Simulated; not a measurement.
# Cl2O8Cu4As2, r2SCAN: a self-consistent calculation at fixed positions

Program: an electronic-structure code (development build), plane waves with its own PAW datasets. The cell is disordered. It was generated, and needn't be a real material.

## Input

Lengths are in Å, energies in eV and positions fractional. Keys for the starting density, mixing and convergence are left out.

```yaml
crystal:
  lattice:
    - [5.511575, -0.601457, -0.338445]
    - [1.598462, 6.244825, 0.885685]
    - [-0.245066, 0.113281, 6.586409]
  atoms:
    - { symbol: Cl, position: [0.76238, 0.070123, 0.365889] }
    - { symbol: Cl, position: [0.983401, 0.70327, 0.656998] }
    - { symbol: O, position: [0.475874, 0.667759, 0.774839] }
    - { symbol: O, position: [0.5233, 0.915305, 0.577035] }
    - { symbol: O, position: [0.301244, 0.192144, 0.310076] }
    - { symbol: O, position: [0.620132, 0.558986, 0.147523] }
    - { symbol: Cu, position: [0.803968, 0.285179, 0.965643] }
    - { symbol: Cu, position: [0.509442, 0.949027, 0.029147] }
    - { symbol: O, position: [0.791092, 0.988311, 0.763739] }
    - { symbol: O, position: [0.069618, 0.948134, 0.992401] }
    - { symbol: O, position: [0.430877, 0.379481, 0.721913] }
    - { symbol: O, position: [0.311224, 0.725209, 0.467129] }
    - { symbol: Cu, position: [0.153877, 0.128605, 0.653435] }
    - { symbol: Cu, position: [0.232855, 0.482685, 0.014485] }
    - { symbol: As, position: [0.732674, 0.431822, 0.502998] }
    - { symbol: As, position: [0.947778, 0.716765, 0.256803] }
kpoints:
  mp_grid: { grid: [4, 3, 3], shift: [0.0, 0.5, 0.5] }
magnetization:
  spin_polarized: false
scf:
  occupations: { method: gaussian, width: 0.0801 }
  lower_state_search: "off"
hamiltonian:
  pseudopotentials: { kind: paw }
  xc: r2scan
basis:
  ecutwfc: 500
```

## Result

- Free energy: -42934.1001 eV per cell, -2683.3813 eV per atom (its zero depends on the PAW datasets)
- Energy extrapolated to zero smearing: -42934.0769 eV per cell
- Valence electrons: 168
- k-points at the start of the run: 19
- Spin: not polarised

Electrons near each atom are the smooth valence density's integral over a sphere (radii in Å: Cl 1.28, O 0.95, Cu 1.40, As 1.40). The spheres may overlap, only waves up to 11 Å⁻¹ are summed, and the values aren't ionic charges.

| Atom | Electrons |
|---|---|
| Cl 1 | 6.13 |
| Cl 2 | 6.10 |
| O 3 | 5.24 |
| O 4 | 5.24 |
| O 5 | 5.28 |
| O 6 | 5.40 |
| Cu 7 | 17.88 |
| Cu 8 | 17.83 |
| O 9 | 5.31 |
| O 10 | 5.35 |
| O 11 | 5.33 |
| O 12 | 5.29 |
| Cu 13 | 17.88 |
| Cu 14 | 17.88 |
| As 15 | 13.43 |
| As 16 | 13.54 |

Long-wave Fourier components of the smooth valence density, as its integral over the cell times exp(-iG·r), in electrons:

| h k l | d, Å | Re | Im |
|---|---|---|---|
| 0 0 1 | 6.476 | 17.9 | 9.45 |
| 0 1 0 | 6.369 | 1.09 | -7.40 |
| 1 0 0 | 5.466 | -0.27 | 2.97 |
| 0 1 1 | 4.950 | 12.6 | 4.71 |
| 1 1 0 | 4.489 | 0.28 | -6.85 |
| 1 0 -1 | 4.450 | -15.2 | -0.15 |
| 0 1 -1 | 4.218 | -18.7 | -12.0 |
| 1 0 1 | 3.949 | 1.08 | -2.32 |
| 1 -1 0 | 3.874 | -7.27 | 3.83 |
| 1 1 1 | 3.712 | 13.7 | 26.5 |
| 1 1 -1 | 3.668 | -17.4 | 3.07 |
| 1 -1 -1 | 3.628 | -9.02 | 17.0 |
| 0 0 2 | 3.238 | 28.6 | -17.2 |
| 0 2 0 | 3.184 | 12.8 | 2.68 |

This state isn't known to be the ground state.
